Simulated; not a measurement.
# SrSb2O6, PBE: a self-consistent calculation at fixed positions

Program: an electronic-structure code (development build), plane waves with its own PAW datasets. The cell is strained, with displaced atoms. It was generated, and needn't be a real material.

## Input

Lengths are in Å, energies in eV and positions fractional. Keys for the starting density, mixing and convergence are left out.

```yaml
crystal:
  lattice:
    - [2.582883, 4.466972, -0.002388]
    - [-2.581472, 4.466158, 5.2e-05]
    - [-0.002484, -0.001373, 5.257387]
  atoms:
    - { symbol: Sr, position: [0.981745, 0.00439, 0.008894] }
    - { symbol: Sb, position: [0.328008, 0.330981, 0.501833] }
    - { symbol: Sb, position: [0.667596, 0.665322, 0.495577] }
    - { symbol: O, position: [0.387351, 0.613052, 0.309223] }
    - { symbol: O, position: [0.010483, 0.385272, 0.301076] }
    - { symbol: O, position: [0.627226, 0.998173, 0.30238] }
    - { symbol: O, position: [0.006805, 0.614706, 0.70637] }
    - { symbol: O, position: [0.629744, 0.381454, 0.687513] }
    - { symbol: O, position: [0.385022, 0.989067, 0.684157] }
kpoints:
  mp_grid: { grid: [4, 4, 4], shift: [0.5, 0.5, 0.5] }
magnetization:
  spin_polarized: false
scf:
  occupations: { method: fermi_dirac }
  lower_state_search: "off"
hamiltonian:
  pseudopotentials: { kind: paw }
  xc: pbe
basis:
  ecutwfc: 420
```

## Result

- Free energy: -19917.7322 eV per cell, -2213.0814 eV per atom (its zero depends on the PAW datasets)
- Energy extrapolated to zero smearing: -19917.7322 eV per cell
- Valence electrons: 76
- k-points at the start of the run: 32
- Spin: not polarised

Electrons near each atom are the smooth valence density's integral over a sphere (radii in Å: Sr 1.40, Sb 1.40, O 0.95). The spheres may overlap, only waves up to 11 Å⁻¹ are summed, and the values aren't ionic charges.

| Atom | Electrons |
|---|---|
| Sr 1 | 8.04 |
| Sb 2 | 14.69 |
| Sb 3 | 14.80 |
| O 4 | 5.90 |
| O 5 | 5.91 |
| O 6 | 5.87 |
| O 7 | 5.85 |
| O 8 | 5.89 |
| O 9 | 5.91 |

Long-wave Fourier components of the smooth valence density, as its integral over the cell times exp(-iG·r), in electrons:

| h k l | d, Å | Re | Im |
|---|---|---|---|
| 0 0 1 | 5.257 | -28.0 | -0.73 |
| 1 0 0 | 4.472 | -8.93 | 0.75 |
| 0 1 0 | 4.470 | -9.78 | -0.01 |
| 1 1 0 | 4.467 | -9.86 | 0.33 |
| 1 0 -1 | 3.408 | 16.6 | 0.75 |
| 0 1 1 | 3.407 | 16.0 | -0.24 |
| 1 1 -1 | 3.405 | 15.8 | 1.01 |
| 0 1 -1 | 3.405 | 16.2 | 0.38 |
| 1 0 1 | 3.404 | 17.1 | 0.94 |
| 1 1 1 | 3.403 | 16.6 | 1.27 |
| 0 0 2 | 2.629 | 0.86 | -0.49 |
| 1 -1 0 | 2.582 | 7.73 | 1.36 |
| 2 1 0 | 2.580 | 7.38 | 2.56 |
| 1 2 0 | 2.579 | 8.47 | 0.63 |

This state isn't known to be the ground state.
